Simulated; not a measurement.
# Ag3Bi3S6, PBE with spin-orbit coupling: a self-consistent calculation at fixed positions

Program: an electronic-structure code (development build), plane waves with its own PAW datasets. The cell is a known structure type with other elements put in, at an estimated volume. It was generated, and needn't be a real material.

## Input

Lengths are in Å, energies in eV and positions fractional. Keys for the starting density, mixing and convergence are left out.

```yaml
crystal:
  lattice:
    - [3.997461, 0.0, 0.0]
    - [-1.998731, 3.461907, 0.0]
    - [0.0, 0.0, 18.811019]
  atoms:
    - { symbol: Ag, position: [0.0, 0.0, 0.0] }
    - { symbol: Bi, position: [0.0, 0.0, 0.5] }
    - { symbol: Ag, position: [0.33333, 0.66667, 0.672] }
    - { symbol: Ag, position: [0.66667, 0.33333, 0.328] }
    - { symbol: Bi, position: [0.33333, 0.66667, 0.163] }
    - { symbol: Bi, position: [0.66667, 0.33333, 0.837] }
    - { symbol: S, position: [0.0, 0.0, 0.253] }
    - { symbol: S, position: [0.0, 0.0, 0.747] }
    - { symbol: S, position: [0.33333, 0.66667, 0.926] }
    - { symbol: S, position: [0.66667, 0.33333, 0.074] }
    - { symbol: S, position: [0.33333, 0.66667, 0.406] }
    - { symbol: S, position: [0.66667, 0.33333, 0.594] }
kpoints:
  mp_grid: { grid: [5, 5, 1], shift: [0.0, 0.0, 0.0] }
magnetization:
  noncollinear: true
  spin_orbit: true
scf:
  occupations: { method: fermi_dirac }
hamiltonian:
  pseudopotentials: { kind: paw_fr }
  xc: pbe
basis:
  ecutwfc: 420
```

## Result

- Free energy: -65508.1033 eV per cell, -5459.0086 eV per atom (its zero depends on the PAW datasets)
- Energy extrapolated to zero smearing: -65508.0797 eV per cell
- Valence electrons: 138
- k-points at the start of the run: 5
- Spin: spinor wavefunctions, with every site's spin moment under 0.01 μB

Electrons near each atom are the smooth valence density's integral over a sphere (radii in Å: Ag 1.40, Bi 1.40, S 1.32). The spheres may overlap, only waves up to 11 Å⁻¹ are summed, and the values aren't ionic charges.

| Atom | Electrons |
|---|---|
| Ag 1 | 17.99 |
| Bi 2 | 12.65 |
| Ag 3 | 17.95 |
| Ag 4 | 17.95 |
| Bi 5 | 12.69 |
| Bi 6 | 12.69 |
| S 7 | 5.26 |
| S 8 | 5.26 |
| S 9 | 5.28 |
| S 10 | 5.28 |
| S 11 | 5.23 |
| S 12 | 5.23 |

Long-wave Fourier components of the smooth valence density, as its integral over the cell times exp(-iG·r), in electrons:

| h k l | d, Å | Re | Im |
|---|---|---|---|
| 0 0 1 | 18.811 | 2.20 | 0.00 |
| 0 0 2 | 9.405 | -1.19 | 0.00 |
| 0 0 3 | 6.270 | 17.9 | 0.00 |
| 0 0 4 | 4.703 | 2.08 | 0.00 |
| 0 0 5 | 3.762 | -4.47 | 0.00 |
| 1 0 1 | 3.405 | 13.6 | 0.00 |
| 1 0 -1 | 3.405 | -0.88 | 0.00 |
| 1 -1 1 | 3.405 | -0.88 | 0.00 |
| 1 -1 -1 | 3.405 | 13.6 | 0.00 |
| 0 1 1 | 3.405 | -0.88 | 0.00 |
| 0 1 -1 | 3.405 | 13.6 | 0.00 |
| 1 0 2 | 3.249 | 0.95 | 0.00 |
| 1 0 -2 | 3.249 | 47.6 | 0.00 |
| 1 -1 2 | 3.249 | 47.6 | 0.00 |

This state isn't known to be the ground state.
